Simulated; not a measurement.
# PRb2SrF6, HSE06: a self-consistent calculation at fixed positions

Program: an electronic-structure code (development build), plane waves with its own PAW datasets. The cell is a known structure type with other elements put in, then strained and with its atoms displaced. It was generated, and needn't be a real material.

## Input

Lengths are in Å, energies in eV and positions fractional. Keys for the starting density, mixing and convergence are left out.

```yaml
crystal:
  lattice:
    - [0.01037, 4.632684, 4.616231]
    - [4.555429, 0.052868, 4.573733]
    - [4.59109, 4.625848, 0.017207]
  atoms:
    - { symbol: P, position: [0.960233, 0.971577, 0.0338] }
    - { symbol: Rb, position: [0.282727, 0.242125, 0.237646] }
    - { symbol: Rb, position: [0.79116, 0.716025, 0.714201] }
    - { symbol: Sr, position: [0.508441, 0.50575, 0.465958] }
    - { symbol: F, position: [0.750549, 0.299918, 0.249383] }
    - { symbol: F, position: [0.226345, 0.762672, 0.266963] }
    - { symbol: F, position: [0.234765, 0.743372, 0.77412] }
    - { symbol: F, position: [0.78579, 0.259604, 0.724537] }
    - { symbol: F, position: [0.218642, 0.265725, 0.79176] }
    - { symbol: F, position: [0.760284, 0.772549, 0.296781] }
kpoints:
  mp_grid: { grid: [2, 2, 2], shift: [0, 0, 0] }
magnetization:
  spin_polarized: false
scf:
  occupations: { method: fermi_dirac }
hamiltonian:
  pseudopotentials: { kind: paw }
  xc: hse06
basis:
  ecutwfc: 420
```

## Result

The hybrid ran on the mesh above. Its free energy and density were then corrected to a 4×4×4 mesh, by adding the change that a PBE run showed between the two meshes.

- Free energy: -15697.1594 eV per cell, -1569.7159 eV per atom (its zero depends on the PAW datasets)
- Valence electrons: 75
- k-points at the start of the run: 8
- Spin: not polarised

Electrons near each atom are the smooth valence density's integral over a sphere (radii in Å: P 1.39, Rb 1.40, Sr 1.40, F 0.96). The spheres may overlap, only waves up to 11 Å⁻¹ are summed, and the values aren't ionic charges.

| Atom | Electrons |
|---|---|
| P 1 | 3.94 |
| Rb 2 | 7.44 |
| Rb 3 | 7.46 |
| Sr 4 | 8.44 |
| F 5 | 6.80 |
| F 6 | 6.72 |
| F 7 | 6.69 |
| F 8 | 6.69 |
| F 9 | 6.69 |
| F 10 | 6.75 |

Long-wave Fourier components of the smooth valence density, as its integral over the cell times exp(-iG·r), in electrons:

| h k l | d, Å | Re | Im |
|---|---|---|---|
| 1 1 1 | 5.326 | -1.70 | -0.75 |
| 1 0 0 | 5.310 | 1.07 | 0.98 |
| 0 0 1 | 5.300 | -5.85 | -2.22 |
| 0 1 0 | 5.245 | -7.19 | 0.77 |
| 1 0 1 | 4.602 | 9.92 | -0.71 |
| 1 1 0 | 4.586 | 9.81 | -0.04 |
| 0 1 1 | 4.568 | 9.81 | -5.24 |
| 2 1 1 | 3.270 | 5.32 | 2.47 |
| 1 1 2 | 3.259 | 2.12 | 0.33 |
| 1 0 -1 | 3.245 | 3.76 | -9.94 |
| 0 1 -1 | 3.228 | 4.20 | -2.21 |
| 1 2 1 | 3.227 | 6.28 | 9.10 |
| 1 -1 0 | 3.226 | 3.83 | -3.47 |
| 2 1 2 | 2.789 | -3.69 | -2.21 |

This state isn't known to be the ground state.
